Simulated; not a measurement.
# YC2Si2, LDA: a self-consistent calculation at fixed positions

Program: an electronic-structure code (development build), plane waves with its own PAW datasets. The cell is a known structure type with other elements put in, then strained and with its atoms displaced. It was generated, and needn't be a real material.

## Input

Lengths are in Å, energies in eV and positions fractional. Keys for the starting density, mixing and convergence are left out.

```yaml
crystal:
  lattice:
    - [-0.057214, 3.863156, 0.042146]
    - [3.838018, -0.057214, -0.059943]
    - [1.960636, 1.853588, -4.506316]
  atoms:
    - { symbol: "Y", position: [0.976735, 0.970221, 0.012301] }
    - { symbol: C, position: [0.775769, 0.250955, 0.489174] }
    - { symbol: C, position: [0.24194, 0.713269, 0.515124] }
    - { symbol: Si, position: [0.419434, 0.400154, 0.236918] }
    - { symbol: Si, position: [0.586154, 0.630366, 0.780624] }
kpoints:
  mp_grid: { grid: [5, 5, 4], shift: [0.5, 0.0, 0.5] }
magnetization:
  spin_polarized: false
scf:
  occupations: { method: methfessel_paxton, width: 0.0509 }
  lower_state_search: "off"
hamiltonian:
  pseudopotentials: { kind: paw }
  xc: lda
basis:
  ecutwfc: 420
```

## Result

- Free energy: -5443.7841 eV per cell, -1088.7568 eV per atom (its zero depends on the PAW datasets)
- Energy extrapolated to zero smearing: -5443.7841 eV per cell
- Valence electrons: 27
- k-points at the start of the run: 50
- Spin: not polarised

Electrons near each atom are the smooth valence density's integral over a sphere (radii in Å: Y 1.40, C 1.06, Si 1.40). The spheres may overlap, only waves up to 11 Å⁻¹ are summed, and the values aren't ionic charges.

| Atom | Electrons |
|---|---|
| Y 1 | 9.07 |
| C 2 | 3.47 |
| C 3 | 3.46 |
| Si 4 | 3.89 |
| Si 5 | 3.80 |

Long-wave Fourier components of the smooth valence density, as its integral over the cell times exp(-iG·r), in electrons:

| h k l | d, Å | Re | Im |
|---|---|---|---|
| 0 0 1 | 4.495 | 2.06 | -0.55 |
| 1 0 0 | 3.575 | 3.96 | 0.96 |
| 0 1 1 | 3.568 | 4.00 | 1.10 |
| 1 0 1 | 3.521 | 4.07 | 0.60 |
| 0 1 0 | 3.489 | 3.05 | 1.32 |
| 1 -1 0 | 2.762 | 2.20 | 0.65 |
| 1 1 1 | 2.682 | 1.73 | 0.71 |
| 0 1 2 | 2.397 | 4.36 | 0.08 |
| 1 -1 -1 | 2.393 | 7.55 | -0.31 |
| 1 0 -1 | 2.392 | 3.29 | 0.89 |
| 1 0 2 | 2.343 | 3.95 | -0.06 |
| 0 1 -1 | 2.327 | 4.41 | 1.04 |
| 1 -1 1 | 2.315 | 6.80 | -1.02 |
| 1 1 2 | 2.310 | 6.80 | 0.73 |

This state isn't known to be the ground state.
